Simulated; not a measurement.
# P2BaGeO8, PBE: a self-consistent calculation at fixed positions

Program: an electronic-structure code (development build), plane waves with its own PAW datasets. The cell is a crystal's, with a point defect. It was generated, and needn't be a real material.

## Input

Lengths are in Å, energies in eV and positions fractional. Keys for the starting density, mixing and convergence are left out.

```yaml
crystal:
  lattice:
    - [3.97496, 2.535236, 0.01088]
    - [3.971006, -2.529029, -0.004762]
    - [0.658531, -0.023165, -7.597719]
  atoms:
    - { symbol: P, position: [0.988408, 0.013419, 0.004746] }
    - { symbol: Ba, position: [0.020377, 0.002301, 0.495581] }
    - { symbol: Ge, position: [0.382866, 0.359389, 0.806968] }
    - { symbol: P, position: [0.637248, 0.624551, 0.19077] }
    - { symbol: O, position: [0.241225, 0.23467, 0.956547] }
    - { symbol: O, position: [0.790896, 0.773101, 0.041376] }
    - { symbol: O, position: [0.306085, 0.328924, 0.62233] }
    - { symbol: O, position: [0.685535, 0.681857, 0.383088] }
    - { symbol: O, position: [0.738986, 0.223637, 0.825781] }
    - { symbol: O, position: [0.772928, 0.284149, 0.162972] }
    - { symbol: O, position: [0.280067, 0.768734, 0.170425] }
    - { symbol: O, position: [0.220681, 0.729201, 0.833931] }
kpoints:
  mp_grid: { grid: [4, 4, 3], shift: [0.0, 0.5, 0.0] }
magnetization:
  spin_polarized: false
scf:
  occupations: { method: fermi_dirac }
  lower_state_search: "off"
hamiltonian:
  pseudopotentials: { kind: paw }
  xc: pbe
basis:
  ecutwfc: 420
```

## Result

- Free energy: -16293.8382 eV per cell, -1357.8198 eV per atom (its zero depends on the PAW datasets)
- Energy extrapolated to zero smearing: -16293.8382 eV per cell
- Valence electrons: 82
- k-points at the start of the run: 24
- Spin: not polarised

Electrons near each atom are the smooth valence density's integral over a sphere (radii in Å: P 1.39, Ba 1.40, Ge 1.40, O 0.95). The spheres may overlap, only waves up to 11 Å⁻¹ are summed, and the values aren't ionic charges.

| Atom | Electrons |
|---|---|
| P 1 | 6.55 |
| Ba 2 | 7.34 |
| Ge 3 | 18.76 |
| P 4 | 9.71 |
| O 5 | 6.07 |
| O 6 | 5.94 |
| O 7 | 5.99 |
| O 8 | 5.82 |
| O 9 | 6.04 |
| O 10 | 6.05 |
| O 11 | 5.94 |
| O 12 | 5.94 |

Long-wave Fourier components of the smooth valence density, as the integral over the cell of the density times exp(-iG·r), in electrons:

| h k l | d, Å | Re | Im |
|---|---|---|---|
| 0 0 1 | 7.598 | 15.8 | 8.51 |
| 1 0 0 | 4.270 | -3.79 | -6.44 |
| 0 1 0 | 4.262 | -4.61 | -6.89 |
| 1 1 0 | 3.958 | 9.40 | 8.43 |
| 0 1 1 | 3.801 | 17.1 | -7.32 |
| 0 0 2 | 3.799 | -3.64 | 5.59 |
| 1 0 1 | 3.789 | 15.7 | -6.87 |
| 1 0 -1 | 3.659 | -18.2 | 4.22 |
| 1 1 1 | 3.641 | -19.2 | 3.93 |
| 0 1 -1 | 3.638 | -19.3 | 2.21 |
| 1 1 -1 | 3.394 | 22.7 | 4.59 |
| 0 1 2 | 2.911 | 11.8 | 2.32 |
| 1 0 2 | 2.898 | 12.5 | -0.17 |
| 1 1 2 | 2.866 | -15.1 | -5.83 |

This state isn't known to be the ground state.
